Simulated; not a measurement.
# I3CsGe, PBE: a self-consistent calculation at fixed positions

Program: an electronic-structure code (development build), plane waves with its own PAW datasets. The cell is strained, with displaced atoms. It was generated, and needn't be a real material.

## Input

Lengths are in Å, energies in eV and positions fractional. Keys for the starting density, mixing and convergence are left out.

```yaml
crystal:
  lattice:
    - [4.19159, 2.468471, 3.496216]
    - [-4.241725, 2.540963, 3.506002]
    - [0.037712, -4.927739, 3.445366]
  atoms:
    - { symbol: I, position: [0.4949, 0.974495, 0.508841] }
    - { symbol: I, position: [0.493961, 0.499489, 0.984967] }
    - { symbol: I, position: [0.002728, 0.517939, 0.477008] }
    - { symbol: Cs, position: [0.012103, 0.025577, 0.99219] }
    - { symbol: Ge, position: [0.500537, 0.527891, 0.555016] }
kpoints:
  mp_grid: { grid: [3, 3, 3], shift: [0.5, 0.0, 0.5] }
magnetization:
  spin_polarized: false
scf:
  occupations: { method: cold, width: 0.0559 }
  lower_state_search: "off"
hamiltonian:
  pseudopotentials: { kind: paw }
  xc: pbe
basis:
  ecutwfc: 420
```

## Result

- Free energy: -32508.5448 eV per cell, -6501.7090 eV per atom (its zero depends on the PAW datasets)
- Energy extrapolated to zero smearing: -32508.5448 eV per cell
- Valence electrons: 74
- k-points at the start of the run: 14
- Spin: not polarised

Electrons near each atom are the smooth valence density's integral over a sphere (radii in Å: I 1.40, Cs 1.40, Ge 1.40). The spheres may overlap, only waves up to 11 Å⁻¹ are summed, and the values aren't ionic charges.

| Atom | Electrons |
|---|---|
| I 1 | 15.10 |
| I 2 | 15.13 |
| I 3 | 15.09 |
| Cs 4 | 6.67 |
| Ge 5 | 12.59 |

Long-wave Fourier components of the smooth valence density, as its integral over the cell times exp(-iG·r), in electrons:

| h k l | d, Å | Re | Im |
|---|---|---|---|
| 0 1 0 | 6.059 | -20.6 | 5.07 |
| 0 0 1 | 6.012 | -19.8 | 4.59 |
| 1 0 0 | 5.989 | -20.5 | -1.74 |
| 1 1 0 | 4.304 | 3.28 | -3.44 |
| 0 1 -1 | 4.303 | 2.95 | -4.02 |
| 1 0 1 | 4.246 | 2.78 | -7.61 |
| 1 0 -1 | 4.240 | 2.68 | 7.06 |
| 0 1 1 | 4.233 | 1.91 | -8.29 |
| 1 -1 0 | 4.216 | 3.19 | 3.17 |
| 1 1 -1 | 3.518 | 27.1 | -3.74 |
| 1 1 1 | 3.482 | 28.8 | 7.70 |
| 1 -1 1 | 3.473 | 27.1 | 4.39 |
| 1 -1 -1 | 3.432 | 28.6 | -6.98 |
| 0 2 0 | 3.030 | 41.7 | -3.18 |

This state isn't known to be the ground state.
